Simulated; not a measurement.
# Pt8Se4, r2SCAN with spin-orbit coupling: a self-consistent calculation at fixed positions

Program: an electronic-structure code (development build), plane waves with its own PAW datasets. The cell is a known structure type with other elements put in, then strained and with its atoms displaced. It was generated, and needn't be a real material.

## Input

Lengths are in Å, energies in eV and positions fractional. Keys for the starting density, mixing and convergence are left out.

```yaml
crystal:
  lattice:
    - [6.795056, -0.063463, 0.056674]
    - [-0.070664, 7.526103, -0.047337]
    - [0.034808, -0.026111, 4.072597]
  atoms:
    - { symbol: Pt, position: [0.384131, 0.99572, 0.08067] }
    - { symbol: Pt, position: [0.640641, 0.986737, 0.483691] }
    - { symbol: Pt, position: [0.367805, 0.533523, 0.982285] }
    - { symbol: Pt, position: [0.611814, 0.488429, 0.51459] }
    - { symbol: Pt, position: [0.086466, 0.248487, 0.004178] }
    - { symbol: Pt, position: [0.893409, 0.765781, 0.507444] }
    - { symbol: Pt, position: [0.112866, 0.739031, 0.953053] }
    - { symbol: Pt, position: [0.904843, 0.211684, 0.503311] }
    - { symbol: Se, position: [0.30629, 0.280883, 0.507213] }
    - { symbol: Se, position: [0.709782, 0.717908, 0.995558] }
    - { symbol: Se, position: [0.306745, 0.71583, 0.472472] }
    - { symbol: Se, position: [0.677389, 0.261623, 0.991524] }
kpoints:
  mp_grid: { grid: [3, 3, 5], shift: [0.0, 0.5, 0.5] }
magnetization:
  noncollinear: true
  spin_orbit: true
scf:
  occupations: { method: gaussian, width: 0.0795 }
hamiltonian:
  pseudopotentials: { kind: paw_fr }
  xc: r2scan
basis:
  ecutwfc: 500
```

## Result

- Free energy: -121986.6283 eV per cell, -10165.5524 eV per atom (its zero depends on the PAW datasets)
- Energy extrapolated to zero smearing: -121986.6111 eV per cell
- Valence electrons: 208
- k-points at the start of the run: 23
- Spin: spinor wavefunctions, with every site's spin moment under 0.01 μB

Electrons near each atom are the smooth valence density's integral over a sphere (radii in Å: Pt 1.40, Se 1.40). The spheres may overlap, only waves up to 11 Å⁻¹ are summed, and the values aren't ionic charges.

| Atom | Electrons |
|---|---|
| Pt 1 | 17.00 |
| Pt 2 | 17.24 |
| Pt 3 | 17.43 |
| Pt 4 | 17.16 |
| Pt 5 | 17.29 |
| Pt 6 | 17.42 |
| Pt 7 | 17.52 |
| Pt 8 | 17.38 |
| Se 9 | 15.18 |
| Se 10 | 15.31 |
| Se 11 | 15.46 |
| Se 12 | 15.12 |

Long-wave Fourier components of the smooth valence density, as its integral over the cell times exp(-iG·r), in electrons:

| h k l | d, Å | Re | Im |
|---|---|---|---|
| 0 1 0 | 7.525 | -5.09 | 4.08 |
| 1 0 0 | 6.793 | -13.6 | 0.36 |
| 1 -1 0 | 5.090 | 4.69 | 9.40 |
| 1 1 0 | 4.997 | 9.46 | 6.27 |
| 0 0 1 | 4.072 | -2.01 | -1.28 |
| 0 2 0 | 3.762 | -45.1 | -9.48 |
| 0 1 -1 | 3.600 | -3.19 | 11.8 |
| 0 1 1 | 3.563 | -5.95 | -7.82 |
| 1 0 1 | 3.519 | -2.84 | -11.5 |
| 1 0 -1 | 3.467 | 3.84 | -24.7 |
| 2 0 0 | 3.397 | -20.3 | 0.94 |
| 1 -2 0 | 3.317 | -51.1 | 4.04 |
| 1 2 0 | 3.266 | -56.1 | -2.56 |
| 1 -1 1 | 3.213 | -8.29 | -1.77 |

This state isn't known to be the ground state.
